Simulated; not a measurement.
# I2Sr2Ca4, PBE: a self-consistent calculation at fixed positions

Program: an electronic-structure code (development build), plane waves with its own PAW datasets. The cell is a known structure type with other elements put in, at an estimated volume. It was generated, and needn't be a real material.

## Input

Lengths are in Å, energies in eV and positions fractional. Keys for the starting density, mixing and convergence are left out.

```yaml
crystal:
  lattice:
    - [2.038797, 3.531295, 0.0]
    - [-2.038797, 3.531295, 0.0]
    - [0.0, 0.0, 23.328821]
  atoms:
    - { symbol: I, position: [0.3333, 0.3334, 0.75] }
    - { symbol: I, position: [0.6666, 0.6667, 0.25] }
    - { symbol: Sr, position: [0.0, 0.0, 0.0] }
    - { symbol: Sr, position: [0.0, 0.0, 0.5] }
    - { symbol: Ca, position: [0.3333, 0.3334, 0.0826] }
    - { symbol: Ca, position: [0.6666, 0.6667, 0.5826] }
    - { symbol: Ca, position: [0.3333, 0.3334, 0.4174] }
    - { symbol: Ca, position: [0.6667, 0.6667, 0.9174] }
kpoints:
  mp_grid: { grid: [5, 5, 1], shift: [0.0, 0.0, 0.5] }
magnetization:
  spin_polarized: false
scf:
  occupations: { method: fermi_dirac }
  lower_state_search: "off"
hamiltonian:
  pseudopotentials: { kind: paw }
  xc: pbe
basis:
  ecutwfc: 420
```

## Result

- Free energy: -29376.8218 eV per cell, -3672.1027 eV per atom (its zero depends on the PAW datasets)
- Energy extrapolated to zero smearing: -29376.6607 eV per cell
- Valence electrons: 94
- k-points at the start of the run: 13
- Spin: not polarised

Electrons near each atom are the smooth valence density's integral over a sphere (radii in Å: I 1.40, Sr 1.40, Ca 1.40). The spheres may overlap, only waves up to 11 Å⁻¹ are summed, and the values aren't ionic charges.

| Atom | Electrons |
|---|---|
| I 1 | 14.97 |
| I 2 | 14.97 |
| Sr 3 | 8.29 |
| Sr 4 | 8.29 |
| Ca 5 | 8.46 |
| Ca 6 | 8.46 |
| Ca 7 | 8.46 |
| Ca 8 | 8.46 |

Long-wave Fourier components of the smooth valence density, as its integral over the cell times exp(-iG·r), in electrons:

| h k l | d, Å | Re | Im |
|---|---|---|---|
| 0 0 2 | 11.664 | 5.08 | 0.00 |
| 0 0 4 | 5.832 | 29.7 | 0.00 |
| 0 0 6 | 3.888 | -39.5 | 0.00 |
| 0 1 0 | 3.531 | -13.1 | 0.01 |
| 1 0 0 | 3.531 | -13.1 | -0.01 |
| 1 1 0 | 3.531 | -13.1 | 0.00 |
| 0 1 1 | 3.491 | 9.22 | 0.00 |
| 0 1 -1 | 3.491 | -9.22 | 0.00 |
| 1 0 1 | 3.491 | 9.22 | 0.01 |
| 1 0 -1 | 3.491 | -9.22 | 0.00 |
| 1 1 1 | 3.491 | -9.23 | 0.00 |
| 1 1 -1 | 3.491 | 9.22 | 0.00 |
| 0 1 2 | 3.380 | 15.2 | 0.00 |
| 0 1 -2 | 3.380 | 15.2 | 0.00 |

This state isn't known to be the ground state.
